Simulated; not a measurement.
# Ag2As4, a composed functional: a self-consistent calculation at fixed positions

Program: an electronic-structure code (development build), plane waves with its own PAW datasets. The cell is a known structure type with other elements put in, at an estimated volume, with no exact symmetry. It was generated, and needn't be a real material.

## Input

Lengths are in Å, energies in eV and positions fractional. Keys for the starting density, mixing and convergence are left out.

```yaml
crystal:
  lattice:
    - [-0.03999029, 4.02423533, -0.039392]
    - [4.05943126, -0.03999029, 0.03796338]
    - [1.94400493, 2.06031041, -6.96703088]
  atoms:
    - { symbol: Ag, position: [0.99705, 0.017194, 0.986389] }
    - { symbol: Ag, position: [0.787114, 0.242766, 0.448149] }
    - { symbol: As, position: [0.41686, 0.385709, 0.192992] }
    - { symbol: As, position: [0.209458, 0.591483, 0.652325] }
    - { symbol: As, position: [0.341006, 0.870895, 0.300288] }
    - { symbol: As, position: [0.520304, 0.614709, 0.858075] }
kpoints:
  mp_grid: { grid: [5, 5, 3], shift: [0.0, 0.0, 0.0] }
magnetization:
  spin_polarized: false
scf:
  occupations: { method: tetrahedron }
  lower_state_search: "off"
hamiltonian:
  pseudopotentials: { kind: paw }
  xc: { exchange: { b88: 0.32, rpw86: 0.68 }, correlation: vwn5 }
basis:
  ecutwfc: 420
```

## Result

- Free energy: -35031.7322 eV per cell, -5838.6220 eV per atom (its zero depends on the PAW datasets)
- Valence electrons: 98
- k-points at the start of the run: 38
- Spin: not polarised

Electrons near each atom are the smooth valence density's integral over a sphere (radii in Å: Ag 1.40, As 1.40). The spheres may overlap, only waves up to 11 Å⁻¹ are summed, and the values aren't ionic charges.

| Atom | Electrons |
|---|---|
| Ag 1 | 18.04 |
| Ag 2 | 18.07 |
| As 3 | 14.83 |
| As 4 | 14.17 |
| As 5 | 14.74 |
| As 6 | 14.27 |

Long-wave Fourier components of the smooth valence density, as its integral over the cell times exp(-iG·r), in electrons:

| h k l | d, Å | Re | Im |
|---|---|---|---|
| 0 0 1 | 6.964 | 2.11 | -8.05 |
| 0 1 0 | 3.916 | -3.84 | -1.59 |
| 1 0 1 | 3.885 | -1.15 | 4.10 |
| 0 1 1 | 3.877 | -6.22 | -4.80 |
| 1 0 0 | 3.845 | -6.77 | -10.7 |
| 0 0 2 | 3.482 | 1.54 | 10.5 |
| 0 1 -1 | 3.084 | 20.6 | 18.8 |
| 1 0 2 | 3.070 | 10.9 | 18.2 |
| 0 1 2 | 3.028 | 15.4 | -3.39 |
| 1 0 -1 | 3.012 | 2.57 | -12.0 |
| 1 -1 0 | 2.885 | 1.27 | 13.3 |
| 1 1 1 | 2.830 | 0.56 | -3.09 |
| 1 -1 1 | 2.692 | 25.3 | 3.11 |
| 1 -1 -1 | 2.641 | 47.9 | -7.02 |

This state isn't known to be the ground state.
